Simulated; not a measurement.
# SnYNi2, PBE: a self-consistent calculation at fixed positions

Program: an electronic-structure code (development build), plane waves with its own PAW datasets. The cell is a known structure type with other elements put in, then strained and with its atoms displaced. It was generated, and needn't be a real material.

## Input

Lengths are in Å, energies in eV and positions fractional. Keys for the starting density, mixing and convergence are left out.

```yaml
crystal:
  lattice:
    - [-0.00224, 3.221484, 3.226707]
    - [3.25766, -0.033845, 3.258312]
    - [3.234031, 3.229459, -0.010215]
  atoms:
    - { symbol: Sn, position: [0.035204, 0.98874, 0.000632] }
    - { symbol: "Y", position: [0.478402, 0.467171, 0.557756] }
    - { symbol: Ni, position: [0.245672, 0.246967, 0.253182] }
    - { symbol: Ni, position: [0.793184, 0.736195, 0.701613] }
kpoints:
  mp_grid: { grid: [5, 5, 5], shift: [0.0, 0.0, 0.0] }
magnetization:
  spin_polarized: false
scf:
  occupations: { method: fermi_dirac }
  lower_state_search: "off"
hamiltonian:
  pseudopotentials: { kind: paw }
  xc: pbe
basis:
  ecutwfc: 420
```

## Result

- Free energy: -21553.8298 eV per cell, -5388.4574 eV per atom (its zero depends on the PAW datasets)
- Energy extrapolated to zero smearing: -21553.7810 eV per cell
- Valence electrons: 61
- k-points at the start of the run: 63
- Spin: not polarised

Electrons near each atom are the smooth valence density's integral over a sphere (radii in Å: Sn 1.40, Y 1.40, Ni 1.38). The spheres may overlap, only waves up to 11 Å⁻¹ are summed, and the values aren't ionic charges.

| Atom | Electrons |
|---|---|
| Sn 1 | 12.40 |
| Y 2 | 9.14 |
| Ni 3 | 17.55 |
| Ni 4 | 17.57 |

Long-wave Fourier components of the smooth valence density, as its integral over the cell times exp(-iG·r), in electrons:

| h k l | d, Å | Re | Im |
|---|---|---|---|
| 0 1 0 | 3.782 | 2.13 | -0.74 |
| 0 0 1 | 3.746 | -1.32 | 1.65 |
| 1 0 0 | 3.733 | 7.29 | -3.56 |
| 1 1 1 | 3.730 | 4.31 | -1.24 |
| 1 1 0 | 3.247 | -14.0 | 2.60 |
| 0 1 1 | 3.247 | -12.9 | -5.73 |
| 1 0 1 | 3.242 | -14.2 | -3.84 |
| 0 1 -1 | 2.309 | 32.4 | 0.34 |
| 1 2 1 | 2.304 | 32.8 | 3.07 |
| 1 -1 0 | 2.303 | 32.2 | -6.04 |
| 1 0 -1 | 2.289 | 30.5 | -5.42 |
| 1 1 2 | 2.285 | 31.6 | 2.57 |
| 2 1 1 | 2.280 | 32.2 | -2.98 |
| 1 2 0 | 1.970 | 1.01 | -1.82 |

This state isn't known to be the ground state.
